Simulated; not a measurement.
# CaF6ReBa2, PBE +U: a self-consistent calculation at fixed positions

Program: an electronic-structure code (development build), plane waves with its own PAW datasets. The cell is a known structure type with other elements put in, then strained and with its atoms displaced. It was generated, and needn't be a real material.

## Input

Lengths are in Å, energies in eV and positions fractional. Keys for the starting density, mixing and convergence are left out.

```yaml
crystal:
  lattice:
    - [-0.000855, 4.393053, 4.243092]
    - [4.228557, 0.048384, 4.193852]
    - [4.279016, 4.394273, -0.002075]
  atoms:
    - { symbol: Ca, position: [0.489267, 0.501389, 0.505455] }
    - { symbol: F, position: [0.746117, 0.245578, 0.256228] }
    - { symbol: F, position: [0.2507, 0.751509, 0.254058] }
    - { symbol: F, position: [0.247412, 0.751703, 0.75017] }
    - { symbol: F, position: [0.751765, 0.246246, 0.746253] }
    - { symbol: F, position: [0.250061, 0.253347, 0.74919] }
    - { symbol: F, position: [0.741619, 0.750033, 0.257721] }
    - { symbol: Re, position: [0.002519, 0.002486, 0.991277] }
    - { symbol: Ba, position: [0.260995, 0.242596, 0.244078] }
    - { symbol: Ba, position: [0.750293, 0.748683, 0.7536] }
kpoints:
  mp_grid: { grid: [4, 4, 4], shift: [0.0, 0.5, 0.5] }
magnetization:
  spin_polarized: true
scf:
  occupations: { method: gaussian, width: 0.1862 }
hamiltonian:
  pseudopotentials: { kind: paw }
  xc: pbe
  hubbard:
    projectors: all-electron-ortho-atomic
    sites: [{ species: Re, l: d, u_eff: 2.73 }]
    double_counting: amf
basis:
  ecutwfc: 420
```

## Result

- Free energy: -29441.6907 eV per cell, -2944.1691 eV per atom (its zero depends on the PAW datasets)
- Energy extrapolated to zero smearing: -29441.6689 eV per cell
- Valence electrons: 87
- k-points at the start of the run: 32
- Spin: collinear, with every site's spin moment under 0.01 μB

Electrons near each atom are the smooth valence density's integral over a sphere (radii in Å: Ca 1.40, F 0.96, Re 1.40, Ba 1.40). The spheres may overlap, only waves up to 11 Å⁻¹ are summed, and the values aren't ionic charges.

| Atom | Electrons |
|---|---|
| Ca 1 | 9.10 |
| F 2 | 6.74 |
| F 3 | 6.72 |
| F 4 | 6.76 |
| F 5 | 6.73 |
| F 6 | 6.76 |
| F 7 | 6.74 |
| Re 8 | 13.78 |
| Ba 9 | 7.36 |
| Ba 10 | 7.36 |

Eigenvalues of the Hubbard occupation matrices (spin up; spin down):

- Re 8 5d: 0.14 0.15 0.95 0.95 0.95; 0.14 0.15 0.95 0.95 0.95

Long-wave Fourier components of the smooth valence density, as its integral over the cell times exp(-iG·r), in electrons:

| h k l | d, Å | Re | Im |
|---|---|---|---|
| 0 0 1 | 4.963 | 3.65 | 0.93 |
| 1 0 0 | 4.961 | 3.42 | -0.69 |
| 1 1 1 | 4.958 | 3.43 | 0.10 |
| 0 1 0 | 4.885 | 4.71 | -0.11 |
| 1 0 1 | 4.369 | 19.6 | 1.18 |
| 0 1 1 | 4.254 | 19.6 | -0.45 |
| 1 1 0 | 4.219 | 19.6 | 0.32 |
| 1 1 2 | 3.066 | 10.4 | 0.51 |
| 2 1 1 | 3.052 | 10.3 | 0.54 |
| 1 -1 0 | 3.030 | 10.1 | 0.44 |
| 0 1 -1 | 3.018 | 9.99 | -0.21 |
| 1 0 -1 | 3.014 | 9.95 | -1.36 |
| 1 2 1 | 2.977 | 9.67 | 0.38 |
| 2 1 2 | 2.633 | 2.53 | 0.15 |

This state isn't known to be the ground state.
